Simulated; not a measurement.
# O4AgPr2, PBE +U: a self-consistent calculation at fixed positions

Program: an electronic-structure code (development build), plane waves with its own PAW datasets. The cell is a known structure type with other elements put in, then strained and with its atoms displaced. It was generated, and needn't be a real material.

## Input

Lengths are in Å, energies in eV and positions fractional. Keys for the starting density, mixing and convergence are left out.

```yaml
crystal:
  lattice:
    - [-0.00386, 4.109865, -0.008518]
    - [4.018949, -0.00386, -0.0264]
    - [2.048333, 2.066163, -6.352015]
  atoms:
    - { symbol: O, position: [0.541424, 0.039711, 0.944344] }
    - { symbol: O, position: [0.021873, 0.484473, 0.022] }
    - { symbol: O, position: [0.694275, 0.199486, 0.529501] }
    - { symbol: O, position: [0.185592, 0.691925, 0.51286] }
    - { symbol: Ag, position: [0.999247, 0.985061, 0.03497] }
    - { symbol: Pr, position: [0.363144, 0.340917, 0.279229] }
    - { symbol: Pr, position: [0.574861, 0.635436, 0.704765] }
kpoints:
  mp_grid: { grid: [5, 5, 3], shift: [0.5, 0.0, 0.0] }
magnetization:
  spin_polarized: true
scf:
  occupations: { method: gaussian, width: 0.2641 }
hamiltonian:
  pseudopotentials: { kind: paw }
  xc: pbe
  hubbard:
    projectors: all-electron-ortho-atomic
    sites: [{ species: Pr, l: f, u: 3.62, j: 0.7 }]
basis:
  ecutwfc: 420
```

## Result

- Free energy: -23734.9155 eV per cell, -3390.7022 eV per atom (its zero depends on the PAW datasets)
- Energy extrapolated to zero smearing: -23734.8713 eV per cell
- Valence electrons: 69
- k-points at the start of the run: 38
- Spin: collinear
- Total spin moment of the cell: about 3.8 μB

Electrons near each atom are the smooth valence density's integral over a sphere (radii in Å: O 0.95, Ag 1.40, Pr 1.40). The spheres may overlap, only waves up to 11 Å⁻¹ are summed, and the values aren't ionic charges. The spin moments are the program's own, from other spheres that don't overlap.

| Atom | Electrons | Spin moment, μB |
|---|---|---|
| O 1 | 5.61 | -0.04 |
| O 2 | 5.70 | -0.02 |
| O 3 | 5.67 | -0.05 |
| O 4 | 5.64 | -0.04 |
| Ag 5 | 18.46 | -0.02 |
| Pr 6 | 10.33 | 1.92 |
| Pr 7 | 10.49 | 1.77 |

Long-wave Fourier components of the smooth valence density, as its integral over the cell times exp(-iG·r), in electrons:

| h k l | d, Å | Re | Im |
|---|---|---|---|
| 0 0 1 | 6.334 | 11.4 | -1.23 |
| 1 0 1 | 3.914 | 7.14 | -6.80 |
| 1 0 0 | 3.905 | 3.27 | -1.49 |
| 0 1 1 | 3.845 | 5.69 | -2.15 |
| 0 1 0 | 3.816 | 5.14 | -1.14 |
| 0 0 2 | 3.167 | 18.2 | -7.41 |
| 1 0 2 | 2.951 | 22.8 | -5.69 |
| 1 0 -1 | 2.939 | 21.5 | 6.70 |
| 0 1 2 | 2.930 | 19.7 | 0.10 |
| 0 1 -1 | 2.892 | 20.5 | 0.44 |
| 1 -1 0 | 2.876 | 4.80 | 0.91 |
| 1 1 1 | 2.870 | 5.91 | -1.62 |
| 1 1 2 | 2.627 | 6.41 | -1.12 |
| 1 -1 -1 | 2.625 | 11.8 | 4.70 |

This state isn't known to be the ground state. An open f shell has many self-consistent states, and a run often ends in a higher one.
